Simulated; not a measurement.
# C2GeOH3, r2SCAN: a self-consistent calculation at fixed positions

Program: an electronic-structure code (development build), plane waves with its own PAW datasets. The system is an isolated atom, molecule or cluster in a periodic box.

## Input

Lengths are in Å, energies in eV and positions fractional. Keys for the starting density, mixing and convergence are left out.

```yaml
crystal:
  lattice:
    - [12.746803, 0.0, 0.0]
    - [0.0, 13.213787, 0.0]
    - [0.0, 0.0, 10.90539]
  atoms:
    - { symbol: C, position: [0.451533583, 0.642107111, 0.463219245], spin: 1.0 }
    - { symbol: Ge, position: [0.509915506, 0.531402967, 0.478485677], spin: 0.0 }
    - { symbol: C, position: [0.428722, 0.406467033, 0.499753687], spin: 0.0 }
    - { symbol: O, position: [0.417169725, 0.352110576, 0.410721732], spin: 0.0 }
    - { symbol: H, position: [0.367287729, 0.647889424, 0.463110474], spin: 0.0 }
    - { symbol: H, position: [0.632712271, 0.521938616, 0.481577155], spin: 0.0 }
    - { symbol: H, position: [0.405478942, 0.38566739, 0.589278268], spin: 0.0 }
kpoints:
  mp_grid: { grid: [1, 1, 1], shift: [0.0, 0.0, 0.0] }
magnetization:
  spin_polarized: true
scf:
  occupations: { method: gaussian, width: 0.1514 }
hamiltonian:
  pseudopotentials: { kind: paw }
  xc: r2scan
basis:
  ecutwfc: 500
```

## Result

- Free energy: -5415.4902 eV per cell, -773.6415 eV per atom (its zero depends on the PAW datasets)
- Energy extrapolated to zero smearing: -5415.4902 eV per cell
- Valence electrons: 31
- k-points at the start of the run: 1
- Spin: collinear
- Total spin moment of the cell: about 1.0 μB

Electrons near each atom are the smooth valence density's integral over a sphere (radii in Å: C 1.06, Ge 1.40, O 0.95, H 0.66). The spheres may overlap, only waves up to 11 Å⁻¹ are summed, and the values aren't ionic charges. The spin moments are the program's own, from other spheres that don't overlap.

| Atom | Electrons | Spin moment, μB |
|---|---|---|
| C 1 | 4.00 | 0.19 |
| Ge 2 | 13.88 | 0.00 |
| C 3 | 4.91 | 0.02 |
| O 4 | 5.91 | 0.03 |
| H 5 | 0.88 | 0.00 |
| H 6 | 0.65 | 0.01 |
| H 7 | 0.92 | 0.01 |

Long-wave Fourier components of the smooth valence density, as its integral over the cell times exp(-iG·r), in electrons:

| h k l | d, Å | Re | Im |
|---|---|---|---|
| 0 1 0 | 13.214 | -24.8 | -0.82 |
| 1 0 0 | 12.747 | -28.1 | -5.47 |
| 0 0 1 | 10.905 | -28.5 | -5.81 |
| 1 1 0 | 9.174 | 20.2 | 3.38 |
| 1 -1 0 | 9.174 | 25.1 | 2.76 |
| 0 1 1 | 8.411 | 22.0 | 4.24 |
| 0 1 -1 | 8.411 | 24.1 | -3.89 |
| 1 0 1 | 8.287 | 24.4 | 9.88 |
| 1 0 -1 | 8.287 | 27.5 | -0.48 |
| 1 1 1 | 7.020 | -17.5 | -5.27 |
| 1 1 -1 | 7.020 | -20.8 | 0.49 |
| 1 -1 1 | 7.020 | -23.1 | -7.32 |
| 1 -1 -1 | 7.020 | -23.1 | 1.66 |
| 0 2 0 | 6.607 | 11.3 | -0.12 |

This state isn't known to be the ground state.
